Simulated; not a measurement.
# Cs2YCl6Na, PBEsol with spin-orbit coupling: a self-consistent calculation at fixed positions

Program: an electronic-structure code (development build), plane waves with its own PAW datasets. The cell is strained, with displaced atoms. It was generated, and needn't be a real material.

## Input

Lengths are in Å, energies in eV and positions fractional. Keys for the starting density, mixing and convergence are left out.

```yaml
crystal:
  lattice:
    - [0.276762, 5.064198, 5.789424]
    - [5.390327, 0.258236, 5.80795]
    - [5.47456, 5.166957, 0.174002]
  atoms:
    - { symbol: Cs, position: [0.258197, 0.237264, 0.234556] }
    - { symbol: Cs, position: [0.753427, 0.75777, 0.742323] }
    - { symbol: "Y", position: [0.952582, 0.017483, 0.014293] }
    - { symbol: Cl, position: [0.759674, 0.228276, 0.244684] }
    - { symbol: Cl, position: [0.248098, 0.780582, 0.2267] }
    - { symbol: Cl, position: [0.21534, 0.799558, 0.757431] }
    - { symbol: Cl, position: [0.799457, 0.217873, 0.733602] }
    - { symbol: Cl, position: [0.246326, 0.239319, 0.76916] }
    - { symbol: Cl, position: [0.752184, 0.767589, 0.239423] }
    - { symbol: Na, position: [0.504096, 0.523686, 0.479309] }
kpoints:
  mp_grid: { grid: [3, 3, 3], shift: [0.0, 0.5, 0.0] }
magnetization:
  noncollinear: true
  spin_orbit: true
scf:
  occupations: { method: gaussian, width: 0.0619 }
hamiltonian:
  pseudopotentials: { kind: paw_fr }
  xc: pbesol
basis:
  ecutwfc: 420
```

## Result

- Free energy: -22836.3357 eV per cell, -2283.6336 eV per atom (its zero depends on the PAW datasets)
- Energy extrapolated to zero smearing: -22836.3357 eV per cell
- Valence electrons: 80
- k-points at the start of the run: 14
- Spin: spinor wavefunctions, with every site's spin moment under 0.01 μB

Electrons near each atom are the smooth valence density's integral over a sphere (radii in Å: Cs 1.40, Y 1.40, Cl 1.28, Na 1.40). The spheres may overlap, only waves up to 11 Å⁻¹ are summed, and the values aren't ionic charges.

| Atom | Electrons |
|---|---|
| Cs 1 | 6.68 |
| Cs 2 | 6.67 |
| Y 3 | 9.24 |
| Cl 4 | 6.30 |
| Cl 5 | 6.26 |
| Cl 6 | 6.26 |
| Cl 7 | 6.37 |
| Cl 8 | 6.19 |
| Cl 9 | 6.24 |
| Na 10 | 8.28 |

Long-wave Fourier components of the smooth valence density, as its integral over the cell times exp(-iG·r), in electrons:

| h k l | d, Å | Re | Im |
|---|---|---|---|
| 1 1 1 | 6.405 | 1.26 | 1.04 |
| 0 0 1 | 6.149 | 2.92 | -1.73 |
| 0 1 0 | 5.978 | 7.57 | 0.06 |
| 1 0 0 | 5.963 | 3.80 | 2.37 |
| 1 1 0 | 5.707 | 15.1 | -1.13 |
| 0 1 1 | 5.282 | 15.5 | -0.90 |
| 1 0 1 | 4.976 | 15.1 | 2.85 |
| 1 2 1 | 3.943 | 13.9 | 0.54 |
| 1 0 -1 | 3.813 | 12.5 | -3.11 |
| 2 1 1 | 3.803 | 12.9 | 4.70 |
| 1 1 2 | 3.754 | 13.1 | 0.37 |
| 0 1 -1 | 3.701 | 13.0 | -2.28 |
| 1 -1 0 | 3.502 | 13.1 | 3.07 |
| 2 2 1 | 3.457 | 0.31 | 3.39 |

This state isn't known to be the ground state.
